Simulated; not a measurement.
# Hg2Rb2Y2Se6, a composed functional: a self-consistent calculation at fixed positions

Program: an electronic-structure code (development build), plane waves with its own PAW datasets. The cell is a known structure type with other elements put in, then strained and with its atoms displaced. It was generated, and needn't be a real material.

## Input

Lengths are in Å, energies in eV and positions fractional. Keys for the starting density, mixing and convergence are left out.

```yaml
crystal:
  lattice:
    - [4.203311, -0.000564, -0.005006]
    - [2.102714, -7.885563, -0.010251]
    - [0.013037, -0.010759, -10.96645]
  atoms:
    - { symbol: Hg, position: [0.454124, 0.098155, 0.750936] }
    - { symbol: Hg, position: [0.536378, 0.913459, 0.247876] }
    - { symbol: Rb, position: [0.750069, 0.508115, 0.749999] }
    - { symbol: Rb, position: [0.262275, 0.482188, 0.255452] }
    - { symbol: "Y", position: [0.989701, 0.004043, 0.003323] }
    - { symbol: "Y", position: [0.008113, 0.997958, 0.499271] }
    - { symbol: Se, position: [0.379906, 0.245131, 0.963174] }
    - { symbol: Se, position: [0.611768, 0.766113, 0.456579] }
    - { symbol: Se, position: [0.610223, 0.75807, 0.042645] }
    - { symbol: Se, position: [0.389803, 0.242654, 0.542326] }
    - { symbol: Se, position: [0.061092, 0.88103, 0.755528] }
    - { symbol: Se, position: [0.945365, 0.116741, 0.244667] }
kpoints:
  mp_grid: { grid: [5, 3, 2], shift: [0.5, 0.0, 0.0] }
magnetization:
  spin_polarized: false
scf:
  occupations: { method: fermi_dirac, width: 0.1486 }
  lower_state_search: "off"
hamiltonian:
  pseudopotentials: { kind: paw }
  xc:
    exchange: { pbe: { weight: 1.0, kappa: 1.208, mu: 0.2322 } }
    correlation: lda
basis:
  ecutwfc: 420
```

## Result

- Free energy: -75457.5120 eV per cell, -6288.1260 eV per atom (its zero depends on the PAW datasets)
- Energy extrapolated to zero smearing: -75457.5114 eV per cell
- Valence electrons: 176
- k-points at the start of the run: 16
- Spin: not polarised

Electrons near each atom are the smooth valence density's integral over a sphere (radii in Å: Hg 1.40, Rb 1.40, Y 1.40, Se 1.40). The spheres may overlap, only waves up to 11 Å⁻¹ are summed, and the values aren't ionic charges.

| Atom | Electrons |
|---|---|
| Hg 1 | 18.74 |
| Hg 2 | 18.79 |
| Rb 3 | 7.46 |
| Rb 4 | 7.46 |
| Y 5 | 8.82 |
| Y 6 | 8.80 |
| Se 7 | 15.14 |
| Se 8 | 15.18 |
| Se 9 | 15.14 |
| Se 10 | 15.16 |
| Se 11 | 15.15 |
| Se 12 | 15.22 |

Long-wave Fourier components of the smooth valence density, as its integral over the cell times exp(-iG·r), in electrons:

| h k l | d, Å | Re | Im |
|---|---|---|---|
| 0 0 1 | 10.966 | 1.32 | -0.89 |
| 0 1 0 | 7.885 | 60.2 | -1.62 |
| 0 1 1 | 6.408 | 13.9 | -1.70 |
| 0 1 -1 | 6.396 | -13.2 | 1.14 |
| 0 0 2 | 5.483 | -9.87 | -0.79 |
| 0 1 2 | 4.506 | -18.6 | -0.14 |
| 0 1 -2 | 4.498 | -15.1 | 1.11 |
| 1 1 0 | 4.062 | -27.4 | 0.10 |
| 1 0 0 | 4.061 | -31.0 | -1.75 |
| 0 2 0 | 3.943 | -12.0 | 1.56 |
| 1 1 1 | 3.812 | -16.5 | -0.19 |
| 1 0 1 | 3.811 | 15.0 | 1.01 |
| 1 0 -1 | 3.806 | -13.3 | -0.56 |
| 1 1 -1 | 3.805 | 17.7 | -0.89 |

This state isn't known to be the ground state.
